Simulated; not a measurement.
# In4Co6S4, PBEsol +U: a self-consistent calculation at fixed positions

Program: an electronic-structure code (development build), plane waves with its own PAW datasets. The cell is a slab in vacuum. It was generated, and needn't be a real material.

## Input

Lengths are in Å, energies in eV and positions fractional. Keys for the starting density, mixing and convergence are left out.

```yaml
crystal:
  lattice:
    - [5.281898, 0.0, 0.0]
    - [-2.654343, -4.581361, 0.0]
    - [0.0, 0.0, 24.7054713]
  atoms:
    - { symbol: In, position: [0.887034, 0.112118, 0.37851196] }
    - { symbol: In, position: [0.58026, 0.466936, 0.55874712] }
    - { symbol: Co, position: [0.184308, 0.286402, 0.47250001], spin: 3.0 }
    - { symbol: Co, position: [0.920097, 0.619946, 0.65285252], spin: -3.0 }
    - { symbol: Co, position: [0.746723, 0.815042, 0.46842877], spin: 3.0 }
    - { symbol: Co, position: [0.41637, 0.122454, 0.65594666], spin: -3.0 }
    - { symbol: Co, position: [0.735711, 0.275426, 0.46299248], spin: 3.0 }
    - { symbol: Co, position: [0.362867, 0.597034, 0.65578221], spin: -3.0 }
    - { symbol: S, position: [0.179077, 0.750115, 0.34405334] }
    - { symbol: S, position: [0.881966, 0.097384, 0.52830466] }
    - { symbol: S, position: [0.564595, 0.439662, 0.41150812] }
    - { symbol: S, position: [0.226482, 0.793285, 0.5904836] }
    - { symbol: In, position: [0.204113, 0.779821, 0.46587427] }
    - { symbol: In, position: [0.914244, 0.137881, 0.64739467] }
kpoints:
  mp_grid: { grid: [4, 4, 1], shift: [0.5, 0.0, 0.0] }
magnetization:
  spin_polarized: true
scf:
  occupations: { method: fermi_dirac, width: 0.0121 }
hamiltonian:
  pseudopotentials: { kind: paw }
  xc: pbesol
  hubbard:
    projectors: all-electron-ortho-atomic
    sites: [{ species: Co, l: d, u_eff: 4.21 }]
efield:
  axis: 3
  dipole_correction: true
basis:
  ecutwfc: 420
```

## Result

- Free energy: -56181.9483 eV per cell, -4012.9963 eV per atom (its zero depends on the PAW datasets)
- Energy extrapolated to zero smearing: -56181.9479 eV per cell
- Valence electrons: 178
- k-points at the start of the run: 8
- Spin: collinear
- Total spin moment of the cell: about -1.0 μB

Electrons near each atom are the smooth valence density's integral over a sphere (radii in Å: In 1.40, Co 1.39, S 1.32). The spheres may overlap, only waves up to 11 Å⁻¹ are summed, and the values aren't ionic charges. The spin moments are the program's own, from other spheres that don't overlap.

| Atom | Electrons | Spin moment, μB |
|---|---|---|
| In 1 | 11.32 | 0.01 |
| In 2 | 11.39 | 0.01 |
| Co 3 | 17.31 | 1.53 |
| Co 4 | 16.81 | -1.64 |
| Co 5 | 17.47 | 1.22 |
| Co 6 | 16.59 | -1.76 |
| Co 7 | 17.43 | 1.32 |
| Co 8 | 16.67 | -1.69 |
| S 9 | 4.97 | -0.04 |
| S 10 | 6.03 | 0.02 |
| S 11 | 5.62 | 0.01 |
| S 12 | 5.61 | 0.04 |
| In 13 | 11.59 | -0.03 |
| In 14 | 11.63 | 0.04 |

Long-wave Fourier components of the smooth valence density, as its integral over the cell times exp(-iG·r), in electrons:

| h k l | d, Å | Re | Im |
|---|---|---|---|
| 0 0 1 | 24.706 | -139 | 31.2 |
| 0 0 2 | 12.353 | 53.3 | -26.4 |
| 0 0 3 | 8.235 | 13.5 | -16.3 |
| 0 0 4 | 6.176 | -20.1 | 63.5 |
| 0 0 5 | 4.941 | -19.3 | -78.0 |
| 1 -1 0 | 4.582 | 1.84 | 3.87 |
| 0 1 0 | 4.581 | -5.40 | -8.98 |
| 1 0 0 | 4.570 | 6.72 | 7.75 |
| 1 -1 1 | 4.505 | 4.95 | -7.52 |
| 1 -1 -1 | 4.505 | -15.6 | -2.26 |
| 0 1 1 | 4.505 | -0.62 | -1.10 |
| 0 1 -1 | 4.505 | 8.19 | 20.4 |
| 1 0 1 | 4.494 | 3.84 | -19.8 |
| 1 0 -1 | 4.494 | -15.2 | -1.34 |

A later search on this cell and these settings reached a state 3.1 meV per atom lower, so the state above isn't the ground state.
